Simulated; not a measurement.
# Rb2CrF6, PBEsol +U: a self-consistent calculation at fixed positions

Program: an electronic-structure code (development build), plane waves with its own PAW datasets. The cell is a crystal's, with a point defect. It was generated, and needn't be a real material. It carries a charge of -2 e.

## Input

Lengths are in Å, energies in eV and positions fractional. Keys for the starting density, mixing and convergence are left out.

```yaml
crystal:
  lattice:
    - [0.132089, 4.199916, 4.149421]
    - [4.255457, 0.039492, 4.242017]
    - [4.257426, 4.294482, 0.037523]
  atoms:
    - { symbol: Rb, position: [0.241795, 0.203515, 0.248411] }
    - { symbol: Rb, position: [0.747373, 0.74883, 0.739543] }
    - { symbol: Cr, position: [0.983615, 0.00193, 0.025508] }
    - { symbol: F, position: [0.730717, 0.241196, 0.264273] }
    - { symbol: F, position: [0.201207, 0.81013, 0.218498] }
    - { symbol: F, position: [0.227756, 0.731695, 0.768654] }
    - { symbol: F, position: [0.751383, 0.257594, 0.755376] }
    - { symbol: F, position: [0.210611, 0.233637, 0.784061] }
    - { symbol: F, position: [0.821625, 0.804403, 0.18277] }
kpoints:
  mp_grid: { grid: [4, 4, 4], shift: [0.0, 0.0, 0.5] }
magnetization:
  spin_polarized: false
scf:
  occupations: { method: fermi_dirac, width: 0.051 }
  lower_state_search: "off"
hamiltonian:
  pseudopotentials: { kind: paw }
  xc: pbesol
  hubbard: { projectors: atomic, sites: [{ species: Cr, l: d, u_eff: 2.29 }] }
total_charge: -2
basis:
  ecutwfc: 420
```

## Result

- Free energy: -14574.8338 eV per cell, -1619.4260 eV per atom (its zero depends on the PAW datasets)
- Energy extrapolated to zero smearing: -14574.8010 eV per cell
- Valence electrons: 76
- k-points at the start of the run: 32
- Spin: not polarised

Electrons near each atom are the smooth valence density's integral over a sphere (radii in Å: Rb 1.40, Cr 1.40, F 0.96). The spheres may overlap, only waves up to 11 Å⁻¹ are summed, and the values aren't ionic charges.

| Atom | Electrons |
|---|---|
| Rb 1 | 7.53 |
| Rb 2 | 7.52 |
| Cr 3 | 16.29 |
| F 4 | 6.72 |
| F 5 | 6.83 |
| F 6 | 6.69 |
| F 7 | 6.70 |
| F 8 | 6.75 |
| F 9 | 7.04 |

Eigenvalues of the Hubbard occupation matrices (for one spin):

- Cr 3 3d: 0.27 0.34 0.41 0.88 0.99

Long-wave Fourier components of the smooth valence density, as the integral over the cell of the density times exp(-iG·r), in electrons:

| h k l | d, Å | Re | Im |
|---|---|---|---|
| 1 1 1 | 4.927 | 14.4 | -1.60 |
| 0 0 1 | 4.868 | 16.9 | -1.14 |
| 0 1 0 | 4.867 | 18.0 | -0.87 |
| 1 0 0 | 4.724 | 18.2 | 0.99 |
| 1 0 1 | 4.226 | 13.1 | -3.87 |
| 0 1 1 | 4.187 | 11.9 | -5.68 |
| 1 1 0 | 4.175 | 14.6 | 3.09 |
| 1 1 2 | 3.023 | 6.52 | -1.35 |
| 1 2 1 | 3.004 | 7.44 | 0.11 |
| 0 1 -1 | 2.991 | 9.01 | 9.55 |
| 2 1 1 | 2.950 | 8.59 | 5.17 |
| 1 -1 0 | 2.928 | 7.37 | -3.83 |
| 1 0 -1 | 2.911 | 8.79 | 2.29 |
| 1 0 2 | 2.568 | 8.00 | -2.70 |

This state isn't known to be the ground state. Spin polarisation was switched off, and a magnetic state may lie much lower.
